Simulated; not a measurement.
# Ni3Sb4S4, PBEsol with spin-orbit coupling: a self-consistent calculation at fixed positions

Program: an electronic-structure code (development build), plane waves with its own PAW datasets. The cell is a crystal's, with a point defect. It was generated, and needn't be a real material.

## Input

Lengths are in Å, energies in eV and positions fractional. Keys for the starting density, mixing and convergence are left out.

```yaml
crystal:
  lattice:
    - [6.096145, 0.00824, 0.028905]
    - [0.00824, 5.939884, 0.081068]
    - [0.028905, 0.081068, 5.908363]
  atoms:
    - { symbol: Ni, position: [0.978137, 0.981562, 0.006475] }
    - { symbol: Ni, position: [0.477709, 0.027592, 0.474223] }
    - { symbol: Ni, position: [0.04117, 0.52569, 0.525223] }
    - { symbol: Sb, position: [0.661727, 0.645238, 0.651908] }
    - { symbol: Sb, position: [0.852464, 0.358617, 0.144468] }
    - { symbol: Sb, position: [0.122613, 0.844001, 0.374911] }
    - { symbol: Sb, position: [0.365408, 0.10067, 0.878161] }
    - { symbol: S, position: [0.379082, 0.406811, 0.374279] }
    - { symbol: S, position: [0.131035, 0.65895, 0.884834] }
    - { symbol: S, position: [0.890227, 0.128236, 0.633886] }
    - { symbol: S, position: [0.574164, 0.87227, 0.173448] }
kpoints:
  mp_grid: { grid: [3, 3, 3], shift: [0.0, 0.5, 0.0] }
magnetization:
  noncollinear: true
  spin_orbit: true
scf:
  occupations: { method: fermi_dirac, width: 0.0212 }
hamiltonian:
  pseudopotentials: { kind: paw_fr }
  xc: pbesol
basis:
  ecutwfc: 420
```

## Result

- Free energy: -46598.2843 eV per cell, -4236.2077 eV per atom (its zero depends on the PAW datasets)
- Energy extrapolated to zero smearing: -46598.2821 eV per cell
- Valence electrons: 138
- k-points at the start of the run: 14
- Spin: spinor wavefunctions, with every site's spin moment under 0.01 μB

Electrons near each atom are the smooth valence density's integral over a sphere (radii in Å: Ni 1.38, Sb 1.40, S 1.32). The spheres may overlap, only waves up to 11 Å⁻¹ are summed, and the values aren't ionic charges.

| Atom | Electrons |
|---|---|
| Ni 1 | 17.88 |
| Ni 2 | 17.96 |
| Ni 3 | 18.13 |
| Sb 4 | 12.93 |
| Sb 5 | 12.92 |
| Sb 6 | 13.36 |
| Sb 7 | 13.04 |
| S 8 | 5.21 |
| S 9 | 5.27 |
| S 10 | 5.21 |
| S 11 | 5.38 |

Long-wave Fourier components of the smooth valence density, as its integral over the cell times exp(-iG·r), in electrons:

| h k l | d, Å | Re | Im |
|---|---|---|---|
| 1 0 0 | 6.096 | 16.9 | -3.39 |
| 0 1 0 | 5.938 | 18.0 | 6.36 |
| 0 0 1 | 5.907 | -16.3 | -1.52 |
| 1 0 1 | 4.262 | 12.2 | -0.83 |
| 1 1 0 | 4.259 | -13.7 | -4.59 |
| 1 -1 0 | 4.248 | -18.5 | -18.8 |
| 0 1 1 | 4.246 | 14.5 | -15.6 |
| 1 0 -1 | 4.222 | 12.9 | 13.9 |
| 0 1 -1 | 4.132 | 19.8 | -9.17 |
| 1 1 1 | 3.498 | 29.5 | -19.8 |
| 1 -1 -1 | 3.470 | 25.5 | -10.2 |
| 1 -1 1 | 3.428 | 26.7 | 14.3 |
| 1 1 -1 | 3.412 | 26.0 | 7.01 |
| 2 0 0 | 3.048 | 33.1 | 1.79 |

This state isn't known to be the ground state.
